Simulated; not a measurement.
# Tl2B2Se4, PBE: a self-consistent calculation at fixed positions

Program: an electronic-structure code (development build), plane waves with its own PAW datasets. The cell is a known structure type with other elements put in, then strained and with its atoms displaced. It was generated, and needn't be a real material.

## Input

Lengths are in Å, energies in eV and positions fractional. Keys for the starting density, mixing and convergence are left out.

```yaml
crystal:
  lattice:
    - [-0.003893, -0.004853, 6.15809]
    - [3.996588, -3.906345, 3.079647]
    - [3.98072, 3.886583, -3.084533]
  atoms:
    - { symbol: Tl, position: [0.234553, 0.016116, 0.972359] }
    - { symbol: Tl, position: [0.768635, 0.008029, 0.004896] }
    - { symbol: B, position: [0.744516, 0.490791, 0.4852] }
    - { symbol: B, position: [0.2471, 0.514752, 0.505064] }
    - { symbol: Se, position: [0.661531, 0.506547, 0.820874] }
    - { symbol: Se, position: [0.1606, 0.18161, 0.502832] }
    - { symbol: Se, position: [0.334856, 0.50024, 0.172861] }
    - { symbol: Se, position: [0.861478, 0.823389, 0.518159] }
kpoints:
  mp_grid: { grid: [4, 3, 3], shift: [0.5, 0.5, 0.5] }
magnetization:
  spin_polarized: false
scf:
  occupations: { method: fermi_dirac, width: 0.0456 }
  lower_state_search: "off"
hamiltonian:
  pseudopotentials: { kind: paw }
  xc: pbe
basis:
  ecutwfc: 420
```

## Result

- Free energy: -45075.3941 eV per cell, -5634.4243 eV per atom (its zero depends on the PAW datasets)
- Energy extrapolated to zero smearing: -45075.3939 eV per cell
- Valence electrons: 96
- k-points at the start of the run: 18
- Spin: not polarised

Electrons near each atom are the smooth valence density's integral over a sphere (radii in Å: Tl 1.40, B 1.15, Se 1.40). The spheres may overlap, only waves up to 11 Å⁻¹ are summed, and the values aren't ionic charges.

| Atom | Electrons |
|---|---|
| Tl 1 | 11.22 |
| Tl 2 | 11.20 |
| B 3 | 2.23 |
| B 4 | 2.27 |
| Se 5 | 14.88 |
| Se 6 | 14.88 |
| Se 7 | 14.87 |
| Se 8 | 14.89 |

Long-wave Fourier components of the smooth valence density, as its integral over the cell times exp(-iG·r), in electrons:

| h k l | d, Å | Re | Im |
|---|---|---|---|
| 0 1 0 | 5.587 | 0.37 | -1.09 |
| 0 0 1 | 5.559 | 0.83 | 3.44 |
| 1 0 -1 | 4.878 | -0.63 | -0.09 |
| 1 1 0 | 4.872 | 2.72 | 0.83 |
| 1 1 -1 | 4.834 | -1.36 | 0.23 |
| 1 0 0 | 4.827 | 3.98 | -1.29 |
| 0 1 1 | 3.989 | -2.53 | 0.92 |
| 0 1 -1 | 3.894 | 0.14 | -2.69 |
| 1 -1 -1 | 3.081 | -32.5 | -0.43 |
| 1 2 0 | 3.080 | -32.2 | 2.42 |
| 2 1 -1 | 3.079 | 27.8 | -0.04 |
| 1 0 -2 | 3.073 | 32.1 | 0.29 |
| 1 1 1 | 3.068 | 33.6 | -1.28 |
| 1 2 -1 | 3.048 | 33.8 | -1.23 |

This state isn't known to be the ground state.
